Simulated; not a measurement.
# Se4Ce2Rb2, r2SCAN: a self-consistent calculation at fixed positions

Program: an electronic-structure code (development build), plane waves with its own PAW datasets. The cell is a known structure type with other elements put in, at an estimated volume. It was generated, and needn't be a real material.

## Input

Lengths are in Å, energies in eV and positions fractional. Keys for the starting density, mixing and convergence are left out.

```yaml
crystal:
  lattice:
    - [2.22606941, 3.85566813, 0.0]
    - [6.67821024, -3.85566813, 0.0]
    - [0.0, -2.5704424, 7.94049804]
  atoms:
    - { symbol: Se, position: [0.35265, 0.88245, 0.7053] }
    - { symbol: Se, position: [0.85265, 0.38245, 0.7053] }
    - { symbol: Se, position: [0.14735, 0.61755, 0.2947] }
    - { symbol: Se, position: [0.64735, 0.11755, 0.2947] }
    - { symbol: Ce, position: [0.25, 0.25, 0.5], spin: 1.0 }
    - { symbol: Ce, position: [0.75, 0.75, 0.5], spin: -1.0 }
    - { symbol: Rb, position: [0.0, 0.0, 0.0] }
    - { symbol: Rb, position: [0.5, 0.5, 0.0] }
kpoints:
  mp_grid: { grid: [4, 3, 3], shift: [0.0, 0.5, 0.0] }
magnetization:
  spin_polarized: true
scf:
  occupations: { method: cold, width: 0.0289 }
hamiltonian:
  pseudopotentials: { kind: paw }
  xc: r2scan
basis:
  ecutwfc: 500
```

## Result

- Free energy: -41664.1894 eV per cell, -5208.0237 eV per atom (its zero depends on the PAW datasets)
- Energy extrapolated to zero smearing: -41664.1894 eV per cell
- Valence electrons: 106
- k-points at the start of the run: 19
- Spin: collinear
- Total spin moment of the cell: about 0.0 μB

Electrons near each atom are the smooth valence density's integral over a sphere (radii in Å: Se 1.40, Ce 1.40, Rb 1.40). The spheres may overlap, only waves up to 11 Å⁻¹ are summed, and the values aren't ionic charges. The spin moments are the program's own, from other spheres that don't overlap.

| Atom | Electrons | Spin moment, μB |
|---|---|---|
| Se 1 | 15.11 | 0.01 |
| Se 2 | 15.11 | -0.01 |
| Se 3 | 15.11 | 0.01 |
| Se 4 | 15.11 | -0.01 |
| Ce 5 | 9.23 | 1.02 |
| Ce 6 | 9.23 | -1.02 |
| Rb 7 | 7.47 | 0.00 |
| Rb 8 | 7.47 | 0.00 |

Long-wave Fourier components of the smooth valence density, as its integral over the cell times exp(-iG·r), in electrons:

| h k l | d, Å | Re | Im |
|---|---|---|---|
| 0 0 1 | 7.941 | -21.5 | 0.00 |
| 0 0 2 | 3.970 | -19.1 | 0.00 |
| 1 -1 -1 | 3.806 | 2.92 | 0.00 |
| 1 1 0 | 3.806 | 2.92 | 0.00 |
| 0 2 0 | 3.806 | 2.92 | 0.00 |
| 1 -1 0 | 3.668 | -26.0 | 0.00 |
| 1 1 -1 | 3.668 | -26.0 | 0.00 |
| 0 2 1 | 3.668 | -26.0 | 0.00 |
| 0 2 -1 | 3.237 | 62.3 | 0.00 |
| 1 -1 -2 | 3.237 | 62.3 | 0.00 |
| 1 1 1 | 3.237 | 62.3 | 0.00 |
| 1 -1 1 | 2.997 | 18.9 | 0.00 |
| 1 1 -2 | 2.997 | 18.9 | 0.00 |
| 0 2 2 | 2.997 | 18.9 | 0.00 |

This state isn't known to be the ground state. An open f shell has many self-consistent states, and a run often ends in a higher one.
